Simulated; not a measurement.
# NiMn3N, a composed functional: a self-consistent calculation at fixed positions

Program: an electronic-structure code (development build), plane waves with its own PAW datasets. The cell is a known structure type with other elements put in, at an estimated volume. It was generated, and needn't be a real material.

## Input

Lengths are in Å, energies in eV and positions fractional. Keys for the starting density, mixing and convergence are left out.

```yaml
crystal:
  lattice:
    - [3.758491, 0.0, 0.0]
    - [0.0, 3.758491, 0.0]
    - [0.0, 0.0, 3.758491]
  atoms:
    - { symbol: Ni, position: [0.0, 0.0, 0.0], spin: 2.0 }
    - { symbol: Mn, position: [0.0, 0.5, 0.5], spin: -4.5 }
    - { symbol: Mn, position: [0.5, 0.0, 0.5], spin: -4.5 }
    - { symbol: Mn, position: [0.5, 0.5, 0.0], spin: -4.5 }
    - { symbol: "N", position: [0.5, 0.5, 0.5] }
kpoints:
  mp_grid: { grid: [5, 5, 5], shift: [0, 0, 0] }
magnetization:
  spin_polarized: true
scf:
  occupations: { method: fermi_dirac }
hamiltonian:
  pseudopotentials: { kind: paw }
  xc:
    exchange: pbe
    correlation: pbe
    exx: { coeff: 0.387, omega: 0.287 }
basis:
  ecutwfc: 420
```

## Result

- Free energy: -17914.8700 eV per cell, -3582.9740 eV per atom (its zero depends on the PAW datasets)
- Energy extrapolated to zero smearing: -17914.8614 eV per cell
- Valence electrons: 68
- k-points at the start of the run: 10
- Spin: collinear
- Total spin moment of the cell: about -12.0 μB

Electrons near each atom are the smooth valence density's integral over a sphere (radii in Å: Ni 1.38, Mn 1.40, N 1.02). The spheres may overlap, only waves up to 11 Å⁻¹ are summed, and the values aren't ionic charges. The spin moments are the program's own, from other spheres that don't overlap.

| Atom | Electrons | Spin moment, μB |
|---|---|---|
| Ni 1 | 17.79 | -1.02 |
| Mn 2 | 15.28 | -3.32 |
| Mn 3 | 15.28 | -3.32 |
| Mn 4 | 15.30 | -3.29 |
| N 5 | 5.53 | 0.10 |

Long-wave Fourier components of the smooth valence density, as its integral over the cell times exp(-iG·r), in electrons:

| h k l | d, Å | Re | Im |
|---|---|---|---|
| 0 0 1 | 3.759 | -0.60 | 0.00 |
| 0 1 0 | 3.759 | -0.58 | 0.00 |
| 1 0 0 | 3.759 | -0.58 | 0.00 |
| 0 1 1 | 2.658 | 6.23 | 0.00 |
| 0 1 -1 | 2.658 | 6.23 | 0.00 |
| 1 0 1 | 2.658 | 6.23 | 0.00 |
| 1 0 -1 | 2.658 | 6.23 | 0.00 |
| 1 1 0 | 2.658 | 6.28 | 0.00 |
| 1 -1 0 | 2.658 | 6.28 | 0.00 |
| 1 1 1 | 2.170 | 33.1 | 0.00 |
| 1 1 -1 | 2.170 | 33.1 | 0.00 |
| 1 -1 1 | 2.170 | 33.1 | 0.00 |
| 1 -1 -1 | 2.170 | 33.1 | 0.00 |
| 0 0 2 | 1.879 | 32.8 | 0.00 |

This state isn't known to be the ground state.
